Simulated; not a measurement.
# Pd4Dy2, PBE: a self-consistent calculation at fixed positions

Program: an electronic-structure code (development build), plane waves with its own PAW datasets. The cell is strained, with displaced atoms. It was generated, and needn't be a real material.

## Input

Lengths are in Å, energies in eV and positions fractional. Keys for the starting density, mixing and convergence are left out.

```yaml
crystal:
  lattice:
    - [-2.038256, 6.085046, 4.764396]
    - [4.014336, -0.053307, 0.040135]
    - [1.931642, 2.137959, -4.943192]
  atoms:
    - { symbol: Pd, position: [0.386001, 0.281226, 0.885069], spin: 1.0 }
    - { symbol: Pd, position: [0.851981, 0.24329, 0.355926], spin: -1.0 }
    - { symbol: Pd, position: [0.141955, 0.748329, 0.64159], spin: 1.0 }
    - { symbol: Pd, position: [0.619734, 0.723175, 0.111616], spin: -1.0 }
    - { symbol: Dy, position: [0.010295, 0.027047, 0.98636], spin: 5.0 }
    - { symbol: Dy, position: [0.508278, 0.987976, 0.504439], spin: -5.0 }
kpoints:
  mp_grid: { grid: [3, 5, 4], shift: [0.5, 0.5, 0.0] }
magnetization:
  spin_polarized: true
scf:
  occupations: { method: fermi_dirac }
hamiltonian:
  pseudopotentials: { kind: paw }
  xc: pbe
basis:
  ecutwfc: 420
```

## Result

- Free energy: -49104.1228 eV per cell, -8184.0205 eV per atom (its zero depends on the PAW datasets)
- Energy extrapolated to zero smearing: -49103.9236 eV per cell
- Valence electrons: 112
- k-points at the start of the run: 31
- Spin: collinear
- Total spin moment of the cell: about -0.1 μB

Electrons near each atom are the smooth valence density's integral over a sphere (radii in Å: Pd 1.40, Dy 1.40). The spheres may overlap, only waves up to 11 Å⁻¹ are summed, and the values aren't ionic charges. The spin moments are the program's own, from other spheres that don't overlap.

| Atom | Electrons | Spin moment, μB |
|---|---|---|
| Pd 1 | 17.19 | 0.00 |
| Pd 2 | 17.10 | -0.01 |
| Pd 3 | 17.10 | -0.01 |
| Pd 4 | 17.19 | 0.00 |
| Dy 5 | 17.64 | 4.58 |
| Dy 6 | 17.66 | -4.58 |

Long-wave Fourier components of the smooth valence density, as its integral over the cell times exp(-iG·r), in electrons:

| h k l | d, Å | Re | Im |
|---|---|---|---|
| 1 0 0 | 7.465 | -4.34 | 0.61 |
| 0 0 1 | 5.235 | 4.08 | 2.00 |
| 1 0 -1 | 4.914 | -28.8 | -2.32 |
| 1 0 1 | 3.850 | 32.2 | -0.66 |
| 0 1 0 | 3.740 | 24.0 | -1.27 |
| 2 0 0 | 3.733 | 24.5 | -3.70 |
| 1 -1 -1 | 3.691 | 33.8 | -1.22 |
| 1 -1 0 | 3.605 | 0.38 | 3.36 |
| 0 1 1 | 3.514 | -7.50 | -2.57 |
| 2 0 -1 | 3.488 | 2.91 | -3.26 |
| 2 -1 -1 | 3.135 | -0.29 | 2.10 |
| 1 1 0 | 3.132 | 6.27 | -2.02 |
| 2 -1 0 | 2.908 | -20.0 | -1.48 |
| 1 1 1 | 2.834 | -18.3 | -2.56 |

This state isn't known to be the ground state. An open f shell has many self-consistent states, and a run often ends in a higher one.
